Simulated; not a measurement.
# Mn3Pt3Sb3, PBEsol +U: a self-consistent calculation at fixed positions

Program: an electronic-structure code (development build), plane waves with its own PAW datasets. The cell is a slab in vacuum. It was generated, and needn't be a real material.

## Input

Lengths are in Å, energies in eV and positions fractional. Keys for the starting density, mixing and convergence are left out.

```yaml
crystal:
  lattice:
    - [4.410517, 0.0, 0.0]
    - [0.000178, -6.237421, 0.0]
    - [0.0, 0.0, 15.31042]
  atoms:
    - { symbol: Mn, position: [0.251263, 0.504011, 0.072517], spin: 4.5 }
    - { symbol: Mn, position: [0.757866, 0.984874, 0.215574], spin: 4.5 }
    - { symbol: Mn, position: [0.243181, 0.495758, 0.356325], spin: 4.5 }
    - { symbol: Pt, position: [0.7405, 0.749902, 0.074063] }
    - { symbol: Pt, position: [0.259166, 0.252098, 0.21377] }
    - { symbol: Pt, position: [0.742283, 0.744233, 0.361929] }
    - { symbol: Sb, position: [0.746556, 0.247963, 0.072675] }
    - { symbol: Sb, position: [0.257502, 0.750359, 0.215563] }
    - { symbol: Sb, position: [0.75413, 0.246839, 0.357894] }
kpoints:
  mp_grid: { grid: [4, 3, 1], shift: [0.0, 0.0, 0.0] }
magnetization:
  spin_polarized: true
scf:
  occupations: { method: fermi_dirac }
hamiltonian:
  pseudopotentials: { kind: paw }
  xc: pbesol
  hubbard:
    projectors: all-electron-ortho-atomic
    sites: [{ species: Mn, l: d, u_eff: 6.08 }]
basis:
  ecutwfc: 420
```

## Result

- Free energy: -67971.9005 eV per cell, -7552.4334 eV per atom (its zero depends on the PAW datasets)
- Energy extrapolated to zero smearing: -67971.8019 eV per cell
- Valence electrons: 144
- k-points at the start of the run: 7
- Spin: collinear
- Total spin moment of the cell: about 5.3 μB

Electrons near each atom are the smooth valence density's integral over a sphere (radii in Å: Mn 1.40, Pt 1.40, Sb 1.40). The spheres may overlap, only waves up to 11 Å⁻¹ are summed, and the values aren't ionic charges. The spin moments are the program's own, from other spheres that don't overlap.

| Atom | Electrons | Spin moment, μB |
|---|---|---|
| Mn 1 | 14.09 | 4.42 |
| Mn 2 | 14.33 | -4.26 |
| Mn 3 | 14.11 | 4.42 |
| Pt 4 | 16.86 | 0.03 |
| Pt 5 | 16.90 | 0.07 |
| Pt 6 | 16.83 | 0.04 |
| Sb 7 | 13.07 | -0.01 |
| Sb 8 | 13.18 | 0.01 |
| Sb 9 | 13.08 | -0.01 |

Long-wave Fourier components of the smooth valence density, as its integral over the cell times exp(-iG·r), in electrons:

| h k l | d, Å | Re | Im |
|---|---|---|---|
| 0 0 1 | 15.310 | 22.7 | -103 |
| 0 0 2 | 7.655 | -22.0 | -10.7 |
| 0 1 0 | 6.237 | -13.8 | 4.27 |
| 0 1 1 | 5.776 | 1.17 | 4.12 |
| 0 1 -1 | 5.776 | -2.27 | -3.28 |
| 0 0 3 | 5.104 | 18.4 | -26.1 |
| 0 1 2 | 4.835 | -16.7 | -4.59 |
| 0 1 -2 | 4.835 | -14.9 | 11.1 |
| 1 0 0 | 4.410 | -1.80 | 13.3 |
| 1 0 1 | 4.238 | 1.81 | 1.25 |
| 1 0 -1 | 4.238 | -4.37 | -0.95 |
| 0 1 3 | 3.950 | -14.5 | 28.7 |
| 0 1 -3 | 3.950 | -25.9 | -22.7 |
| 0 0 4 | 3.828 | -19.4 | -20.8 |

This state isn't known to be the ground state.
